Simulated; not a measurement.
# InAu2Pr, r2SCAN: a self-consistent calculation at fixed positions

Program: an electronic-structure code (development build), plane waves with its own PAW datasets. The cell is disordered. It was generated, and needn't be a real material.

## Input

Lengths are in Å, energies in eV and positions fractional. Keys for the starting density, mixing and convergence are left out.

```yaml
crystal:
  lattice:
    - [4.296354, -0.184358, 0.130817]
    - [-0.324402, 4.459783, -0.063339]
    - [-0.609097, -1.080984, 4.691973]
  atoms:
    - { symbol: In, position: [0.338047, 0.751837, 0.58639] }
    - { symbol: Au, position: [0.863549, 0.87536, 0.938897] }
    - { symbol: Au, position: [0.288272, 0.507164, 0.028925] }
    - { symbol: Pr, position: [0.783907, 0.270115, 0.505217] }
kpoints:
  mp_grid: { grid: [4, 4, 4], shift: [0.5, 0.0, 0.5] }
magnetization:
  spin_polarized: false
scf:
  occupations: { method: fermi_dirac, width: 0.0349 }
  lower_state_search: standard
hamiltonian:
  pseudopotentials: { kind: paw }
  xc: r2scan
basis:
  ecutwfc: 500
```

## Result

- Free energy: -38886.8963 eV per cell, -9721.7241 eV per atom (its zero depends on the PAW datasets)
- Energy extrapolated to zero smearing: -38886.8671 eV per cell
- Valence electrons: 64
- k-points at the start of the run: 32
- Spin: not polarised

Electrons near each atom are the smooth valence density's integral over a sphere (radii in Å: In 1.40, Au 1.40, Pr 1.40). The spheres may overlap, only waves up to 11 Å⁻¹ are summed, and the values aren't ionic charges.

| Atom | Electrons |
|---|---|
| In 1 | 11.83 |
| Au 2 | 18.02 |
| Au 3 | 17.97 |
| Pr 4 | 10.47 |

Long-wave Fourier components of the smooth valence density, as its integral over the cell times exp(-iG·r), in electrons:

| h k l | d, Å | Re | Im |
|---|---|---|---|
| 0 0 1 | 4.695 | 12.0 | 8.56 |
| 0 1 0 | 4.313 | -5.27 | 12.7 |
| 1 0 0 | 4.244 | 2.79 | -3.45 |
| 0 1 -1 | 3.639 | 4.14 | 2.81 |
| 1 0 -1 | 3.348 | 9.63 | -5.00 |
| 1 -1 0 | 3.261 | 1.86 | 18.0 |
| 1 0 1 | 2.981 | 4.30 | -1.47 |
| 0 1 1 | 2.854 | -9.44 | 11.7 |
| 1 1 0 | 2.834 | 13.1 | 16.3 |
| 1 -1 1 | 2.801 | 22.2 | 8.22 |
| 1 1 -1 | 2.726 | -7.02 | 22.4 |
| 1 -1 -1 | 2.570 | 20.5 | 6.69 |
| 0 0 2 | 2.347 | 21.2 | -2.40 |
| 0 1 -2 | 2.306 | -4.82 | -3.39 |

This state isn't known to be the ground state.
